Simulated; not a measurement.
# FeNi, PBE with spin-orbit coupling: a self-consistent calculation at fixed positions

Program: an electronic-structure code (development build), plane waves with its own PAW datasets. The cell is a known structure type with other elements put in, at an estimated volume. It was generated, and needn't be a real material.

## Input

Lengths are in Å, energies in eV and positions fractional. Keys for the starting density, mixing and convergence are left out.

```yaml
crystal:
  lattice:
    - [2.53810797, 0.0, 0.0]
    - [-1.26905399, 2.19806598, 0.0]
    - [0.0, 0.0, 4.11173491]
  atoms:
    - { symbol: Fe, position: [0.333333333, 0.666666667, 0.25], spin: 2.5, spin_axis: [0.0, 0.0, 1.0] }
    - { symbol: Ni, position: [0.666666667, 0.333333333, 0.75], spin: 1.25, spin_axis: [0.86603, 0.0, -0.5] }
kpoints:
  mp_grid: { grid: [8, 8, 5], shift: [0.0, 0.0, 0.5] }
magnetization:
  noncollinear: true
  spin_orbit: true
scf:
  occupations: { method: fermi_dirac }
hamiltonian:
  pseudopotentials: { kind: paw_fr }
  xc: pbe
basis:
  ecutwfc: 420
```

## Result

The moments were held by a constraint that the input above leaves out: spin_locking {"lock_directions": true}.

- Free energy: -10320.5921 eV per cell, -5160.2961 eV per atom (its zero depends on the PAW datasets)
- Energy extrapolated to zero smearing: -10320.5398 eV per cell
- Valence electrons: 34
- k-points at the start of the run: 180
- Spin: spinor wavefunctions
- Total spin moment of the cell: about (0.0, 0.0, 2.6) μB

Electrons near each atom are the smooth valence density's integral over a sphere (radii in Å: Fe 1.40, Ni 1.38). The spheres may overlap, only waves up to 11 Å⁻¹ are summed, and the values aren't ionic charges. The spin moments are the program's own, under a smooth weight round each atom that overlaps its neighbours', so an atom can show some of a neighbour's spin and they needn't add up to the total.

| Atom | Electrons | Spin moment (x, y, z), μB |
|---|---|---|
| Fe 1 | 15.90 | 0.00, 0.00, 2.49 |
| Ni 2 | 17.96 | 0.00, 0.00, 0.04 |

Long-wave Fourier components of the smooth valence density, as the integral over the cell of the density times exp(-iG·r), in electrons:

| h k l | d, Å | Re | Im |
|---|---|---|---|
| 0 0 1 | 4.112 | 0.00 | 2.15 |
| 0 1 0 | 2.198 | -10.2 | -1.86 |
| 1 0 0 | 2.198 | -10.2 | 1.86 |
| 1 -1 0 | 2.198 | -10.2 | -1.86 |
| 0 0 2 | 2.056 | -19.3 | 0.00 |
| 0 1 1 | 1.938 | 15.8 | -1.03 |
| 0 1 -1 | 1.938 | -15.8 | 1.03 |
| 1 0 1 | 1.938 | -15.8 | -1.03 |
| 1 0 -1 | 1.938 | 15.8 | 1.03 |
| 1 -1 1 | 1.938 | 15.8 | -1.03 |
| 1 -1 -1 | 1.938 | -15.8 | 1.03 |
| 0 1 2 | 1.502 | 6.90 | 1.60 |
| 0 1 -2 | 1.502 | 6.90 | 1.60 |
| 1 0 2 | 1.502 | 6.90 | -1.60 |
